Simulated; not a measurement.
# Cr2B6Ce, PBE: a self-consistent calculation at fixed positions

Program: an electronic-structure code (development build), plane waves with its own PAW datasets. The cell is disordered. It was generated, and needn't be a real material.

## Input

Lengths are in Å, energies in eV and positions fractional. Keys for the starting density, mixing and convergence are left out.

```yaml
crystal:
  lattice:
    - [3.725558, 0.029154, 1.071212]
    - [-0.379432, 4.649477, 0.686838]
    - [-0.028737, -0.405619, 5.478382]
  atoms:
    - { symbol: Cr, position: [0.943587, 0.966899, 0.676784] }
    - { symbol: Cr, position: [0.086184, 0.355645, 0.354151] }
    - { symbol: B, position: [0.504218, 0.236206, 0.691172] }
    - { symbol: B, position: [0.980551, 0.496164, 0.881501] }
    - { symbol: B, position: [0.612855, 0.599549, 0.7039] }
    - { symbol: B, position: [0.337203, 0.686554, 0.498091] }
    - { symbol: B, position: [0.774912, 0.212832, 0.118083] }
    - { symbol: B, position: [0.513381, 0.048887, 0.420966] }
    - { symbol: Ce, position: [0.285243, 0.877579, 0.06693] }
kpoints:
  mp_grid: { grid: [5, 4, 4], shift: [0.5, 0.0, 0.0] }
magnetization:
  spin_polarized: false
scf:
  occupations: { method: fermi_dirac }
  lower_state_search: "off"
hamiltonian:
  pseudopotentials: { kind: paw }
  xc: pbe
basis:
  ecutwfc: 420
```

## Result

- Free energy: -14261.4279 eV per cell, -1584.6031 eV per atom (its zero depends on the PAW datasets)
- Energy extrapolated to zero smearing: -14261.3008 eV per cell
- Valence electrons: 58
- k-points at the start of the run: 42
- Spin: not polarised

Electrons near each atom are the smooth valence density's integral over a sphere (radii in Å: Cr 1.40, B 1.15, Ce 1.40). The spheres may overlap, only waves up to 11 Å⁻¹ are summed, and the values aren't ionic charges.

| Atom | Electrons |
|---|---|
| Cr 1 | 13.96 |
| Cr 2 | 13.69 |
| B 3 | 3.01 |
| B 4 | 2.65 |
| B 5 | 3.07 |
| B 6 | 3.06 |
| B 7 | 2.99 |
| B 8 | 3.18 |
| Ce 9 | 9.78 |

Long-wave Fourier components of the smooth valence density, as its integral over the cell times exp(-iG·r), in electrons:

| h k l | d, Å | Re | Im |
|---|---|---|---|
| 0 0 1 | 5.271 | -7.37 | 0.95 |
| 0 1 0 | 4.697 | 8.06 | -3.00 |
| 1 0 0 | 3.728 | 13.7 | -6.10 |
| 0 1 1 | 3.663 | -5.55 | 15.0 |
| 1 0 1 | 3.532 | -16.0 | -0.02 |
| 0 1 -1 | 3.369 | 9.07 | -3.55 |
| 1 -1 0 | 2.996 | 0.78 | 7.92 |
| 1 1 0 | 2.849 | 1.79 | -1.73 |
| 1 1 1 | 2.833 | -4.51 | 7.95 |
| 1 -1 1 | 2.812 | -0.02 | 3.78 |
| 1 0 -1 | 2.714 | 2.28 | -1.18 |
| 0 0 2 | 2.635 | -4.89 | -1.53 |
| 1 0 2 | 2.497 | -1.03 | -1.84 |
| 1 -1 -1 | 2.437 | -11.2 | -17.0 |

This state isn't known to be the ground state.
